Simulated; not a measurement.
# Hf2CuAl4Sr, r2SCAN: a self-consistent calculation at fixed positions

Program: an electronic-structure code (development build), plane waves with its own PAW datasets. The cell is a stack of two films. It was generated, and needn't be a real material.

## Input

Lengths are in Å, energies in eV and positions fractional. Keys for the starting density, mixing and convergence are left out.

```yaml
crystal:
  lattice:
    - [3.821451, -0.013946, 0.025633]
    - [1.889183, 5.98291, -0.021318]
    - [0.05479, -0.047232, 8.345173]
  atoms:
    - { symbol: Hf, position: [0.158564, 0.588269, 0.057341] }
    - { symbol: Hf, position: [0.471578, 0.002701, 0.153628] }
    - { symbol: Cu, position: [0.774365, 0.371796, 0.251634] }
    - { symbol: Al, position: [0.486698, 0.243287, 0.579112] }
    - { symbol: Al, position: [0.049951, 0.108732, 0.892502] }
    - { symbol: Al, position: [0.665305, 0.853787, 0.801866] }
    - { symbol: Al, position: [0.853494, 0.498904, 0.674206] }
    - { symbol: Sr, position: [0.181641, 0.831136, 0.438254] }
kpoints:
  mp_grid: { grid: [5, 3, 2], shift: [0.0, 0.0, 0.0] }
magnetization:
  spin_polarized: false
scf:
  occupations: { method: tetrahedron }
  lower_state_search: "off"
hamiltonian:
  pseudopotentials: { kind: paw }
  xc: r2scan
basis:
  ecutwfc: 500
```

## Result

- Free energy: -43811.0507 eV per cell, -5476.3813 eV per atom (its zero depends on the PAW datasets)
- Valence electrons: 93
- k-points at the start of the run: 16
- Spin: not polarised

Electrons near each atom are the smooth valence density's integral over a sphere (radii in Å: Hf 1.40, Cu 1.40, Al 1.40, Sr 1.40). The spheres may overlap, only waves up to 11 Å⁻¹ are summed, and the values aren't ionic charges.

| Atom | Electrons |
|---|---|
| Hf 1 | 23.64 |
| Hf 2 | 23.81 |
| Cu 3 | 18.30 |
| Al 4 | 1.93 |
| Al 5 | 2.03 |
| Al 6 | 2.20 |
| Al 7 | 2.13 |
| Sr 8 | 8.10 |

Long-wave Fourier components of the smooth valence density, as its integral over the cell times exp(-iG·r), in electrons:

| h k l | d, Å | Re | Im |
|---|---|---|---|
| 0 0 1 | 8.344 | 27.8 | -43.1 |
| 0 1 0 | 5.989 | -4.03 | 4.23 |
| 0 1 -1 | 4.892 | 0.10 | 6.69 |
| 0 1 1 | 4.840 | -11.9 | 5.46 |
| 0 0 2 | 4.172 | -4.56 | -28.4 |
| 1 0 0 | 3.648 | -3.69 | -7.92 |
| 1 1 0 | 3.633 | -5.56 | 2.69 |
| 0 1 -2 | 3.442 | -8.36 | 24.7 |
| 0 1 2 | 3.405 | -2.91 | 16.9 |
| 1 0 1 | 3.362 | 2.07 | -4.01 |
| 1 1 1 | 3.342 | -23.0 | 18.1 |
| 1 0 -1 | 3.323 | -6.27 | -20.6 |
| 1 1 -1 | 3.320 | -7.54 | 12.2 |
| 0 2 0 | 2.995 | 21.9 | 2.46 |

This state isn't known to be the ground state.
